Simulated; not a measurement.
# Sr2SnPbH2Ga2, r2SCAN: a self-consistent calculation at fixed positions

Program: an electronic-structure code (development build), plane waves with its own PAW datasets. The cell is a crystal's, with a point defect. It was generated, and needn't be a real material.

## Input

Lengths are in Å, energies in eV and positions fractional. Keys for the starting density, mixing and convergence are left out.

```yaml
crystal:
  lattice:
    - [4.315046, 0.021595, -5.21284]
    - [-2.198677, 3.99912, -0.051689]
    - [4.409995, -0.061817, 5.294834]
  atoms:
    - { symbol: Sr, position: [0.978669, 0.003622, 0.018725] }
    - { symbol: Sr, position: [0.477401, 0.973397, 0.475341] }
    - { symbol: Sn, position: [0.441042, 0.671895, 0.895918] }
    - { symbol: Pb, position: [0.96306, 0.62849, 0.410069] }
    - { symbol: H, position: [0.358795, 0.339314, 0.312552] }
    - { symbol: H, position: [0.868894, 0.33776, 0.791866] }
    - { symbol: Ga, position: [0.046986, 0.330258, 0.621269] }
    - { symbol: Ga, position: [0.526414, 0.354164, 0.138267] }
kpoints:
  mp_grid: { grid: [3, 5, 3], shift: [0.5, 0.5, 0.0] }
magnetization:
  spin_polarized: false
scf:
  occupations: { method: gaussian, width: 0.294 }
  lower_state_search: "off"
hamiltonian:
  pseudopotentials: { kind: paw }
  xc: r2scan
basis:
  ecutwfc: 500
```

## Result

- Free energy: -32685.4740 eV per cell, -4085.6842 eV per atom (its zero depends on the PAW datasets)
- Energy extrapolated to zero smearing: -32685.4732 eV per cell
- Valence electrons: 76
- k-points at the start of the run: 23
- Spin: not polarised

Electrons near each atom are the smooth valence density's integral over a sphere (radii in Å: Sr 1.40, Sn 1.40, Pb 1.40, H 0.66, Ga 1.40). The spheres may overlap, only waves up to 11 Å⁻¹ are summed, and the values aren't ionic charges.

| Atom | Electrons |
|---|---|
| Sr 1 | 7.98 |
| Sr 2 | 8.00 |
| Sn 3 | 12.38 |
| Pb 4 | 12.29 |
| H 5 | 0.66 |
| H 6 | 0.64 |
| Ga 7 | 12.21 |
| Ga 8 | 12.06 |

Long-wave Fourier components of the smooth valence density, as its integral over the cell times exp(-iG·r), in electrons:

| h k l | d, Å | Re | Im |
|---|---|---|---|
| 0 0 1 | 6.197 | -1.39 | -1.96 |
| 1 0 0 | 6.146 | -0.02 | -3.20 |
| 1 0 -1 | 5.253 | -24.3 | -4.47 |
| 0 1 -1 | 4.217 | 3.19 | 0.97 |
| 1 -1 0 | 4.147 | -1.09 | 3.92 |
| 0 1 0 | 3.989 | -11.7 | -1.96 |
| 1 -1 1 | 3.841 | -3.70 | -0.71 |
| 1 0 1 | 3.813 | -11.4 | 5.78 |
| 1 1 -1 | 3.201 | 13.4 | 4.00 |
| 1 0 -2 | 3.193 | 2.53 | 2.76 |
| 2 0 -1 | 3.172 | -0.81 | 5.81 |
| 1 -1 -1 | 3.153 | 39.0 | 4.31 |
| 0 1 -2 | 3.136 | 34.6 | 5.67 |
| 0 0 2 | 3.098 | 12.3 | -1.91 |

This state isn't known to be the ground state.
